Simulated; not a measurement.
# Hg2Yb2, HSE06: a self-consistent calculation at fixed positions

Program: an electronic-structure code (development build), plane waves with its own PAW datasets. The cell is strained, with displaced atoms. It was generated, and needn't be a real material.

## Input

Lengths are in Å, energies in eV and positions fractional. Keys for the starting density, mixing and convergence are left out.

```yaml
crystal:
  lattice:
    - [7.413277, -0.036585, -0.125776]
    - [-0.018292, 3.571211, 0.023441]
    - [-0.062888, 0.023441, 3.775018]
  atoms:
    - { symbol: Hg, position: [0.988961, 0.987228, 0.008969] }
    - { symbol: Hg, position: [0.501606, 0.019751, 0.964422] }
    - { symbol: Yb, position: [0.256949, 0.512528, 0.512207] }
    - { symbol: Yb, position: [0.75406, 0.518616, 0.543659] }
kpoints:
  mp_grid: { grid: [2, 3, 3], shift: [0, 0, 0] }
magnetization:
  spin_polarized: false
scf:
  occupations: { method: fermi_dirac, width: 0.0844 }
hamiltonian:
  pseudopotentials: { kind: paw }
  xc: hse06
basis:
  ecutwfc: 420
```

## Result

The hybrid ran on the mesh above. Its free energy and density were then corrected to a 3×5×5 mesh, by adding the change that a PBE run showed between the two meshes.

- Free energy: -55222.8633 eV per cell, -13805.7158 eV per atom (its zero depends on the PAW datasets)
- Valence electrons: 88
- k-points at the start of the run: 10
- Spin: not polarised

Electrons near each atom are the smooth valence density's integral over a sphere (radii in Å: Hg 1.40, Yb 1.40). The spheres may overlap, only waves up to 11 Å⁻¹ are summed, and the values aren't ionic charges.

| Atom | Electrons |
|---|---|
| Hg 1 | 18.68 |
| Hg 2 | 18.70 |
| Yb 3 | 22.11 |
| Yb 4 | 22.15 |

Long-wave Fourier components of the smooth valence density, as the integral over the cell of the density times exp(-iG·r), in electrons:

| h k l | d, Å | Re | Im |
|---|---|---|---|
| 1 0 0 | 7.410 | -0.45 | 1.48 |
| 0 0 1 | 3.773 | -7.32 | 8.91 |
| 2 0 0 | 3.705 | -7.72 | 4.28 |
| 0 1 0 | 3.571 | -7.65 | 2.92 |
| 1 0 -1 | 3.409 | 4.05 | 5.46 |
| 1 0 1 | 3.318 | -2.74 | -2.05 |
| 1 -1 0 | 3.229 | 1.05 | -1.61 |
| 1 1 0 | 3.205 | -0.37 | 3.79 |
| 2 0 -1 | 2.689 | 52.5 | 2.71 |
| 0 1 1 | 2.610 | 50.8 | -6.74 |
| 2 0 1 | 2.600 | 50.7 | -4.18 |
| 2 -1 0 | 2.584 | 51.6 | 2.63 |
| 0 1 -1 | 2.578 | 50.7 | 0.11 |
| 2 1 0 | 2.559 | 50.5 | -4.17 |

This state isn't known to be the ground state.
